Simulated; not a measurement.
# I6O2Pt, PBE: a self-consistent calculation at fixed positions

Program: an electronic-structure code (development build), plane waves with its own PAW datasets. The cell is a known structure type with other elements put in, at an estimated volume. It was generated, and needn't be a real material.

## Input

Lengths are in Å, energies in eV and positions fractional. Keys for the starting density, mixing and convergence are left out.

```yaml
crystal:
  lattice:
    - [0.0, 5.121023, 5.121023]
    - [5.121023, 0.0, 5.121023]
    - [5.121023, 5.121023, 0.0]
  atoms:
    - { symbol: I, position: [0.2392, 0.2392, 0.7608] }
    - { symbol: I, position: [0.7608, 0.7608, 0.2392] }
    - { symbol: I, position: [0.7608, 0.2392, 0.2392] }
    - { symbol: I, position: [0.2392, 0.7608, 0.7608] }
    - { symbol: I, position: [0.2392, 0.7608, 0.2392] }
    - { symbol: I, position: [0.7608, 0.2392, 0.7608] }
    - { symbol: O, position: [0.25, 0.25, 0.25] }
    - { symbol: O, position: [0.75, 0.75, 0.75] }
    - { symbol: Pt, position: [0.0, 0.0, 0.0] }
kpoints:
  mp_grid: { grid: [3, 3, 3], shift: [0.0, 0.0, 0.0] }
magnetization:
  spin_polarized: false
scf:
  occupations: { method: gaussian, width: 0.0895 }
  lower_state_search: "off"
hamiltonian:
  pseudopotentials: { kind: paw }
  xc: pbe
total_charge: 1
basis:
  ecutwfc: 420
```

## Result

- Free energy: -58727.1693 eV per cell, -6525.2410 eV per atom (its zero depends on the PAW datasets)
- Energy extrapolated to zero smearing: -58727.1290 eV per cell
- Valence electrons: 131
- k-points at the start of the run: 4
- Spin: not polarised

Electrons near each atom are the smooth valence density's integral over a sphere (radii in Å: I 1.40, O 0.95, Pt 1.40). The spheres may overlap, only waves up to 11 Å⁻¹ are summed, and the values aren't ionic charges.

| Atom | Electrons |
|---|---|
| I 1 | 15.02 |
| I 2 | 15.02 |
| I 3 | 15.02 |
| I 4 | 15.02 |
| I 5 | 15.02 |
| I 6 | 15.02 |
| O 7 | 5.12 |
| O 8 | 5.12 |
| Pt 9 | 17.75 |

Long-wave Fourier components of the smooth valence density, as its integral over the cell times exp(-iG·r), in electrons:

| h k l | d, Å | Re | Im |
|---|---|---|---|
| 0 0 1 | 5.913 | 21.5 | 0.00 |
| 0 1 0 | 5.913 | 21.5 | 0.00 |
| 1 0 0 | 5.913 | 21.5 | 0.00 |
| 1 1 1 | 5.913 | 21.5 | 0.00 |
| 0 1 1 | 5.121 | 31.4 | 0.00 |
| 1 0 1 | 5.121 | 31.4 | 0.00 |
| 1 1 0 | 5.121 | 31.4 | 0.00 |
| 0 1 -1 | 3.621 | -0.68 | 0.00 |
| 1 0 -1 | 3.621 | -0.68 | 0.00 |
| 1 1 2 | 3.621 | -0.68 | 0.00 |
| 1 2 1 | 3.621 | -0.68 | 0.00 |
| 1 -1 0 | 3.621 | -0.68 | 0.00 |
| 2 1 1 | 3.621 | -0.68 | 0.00 |
| 0 1 2 | 3.088 | 9.79 | 0.00 |

This state isn't known to be the ground state.
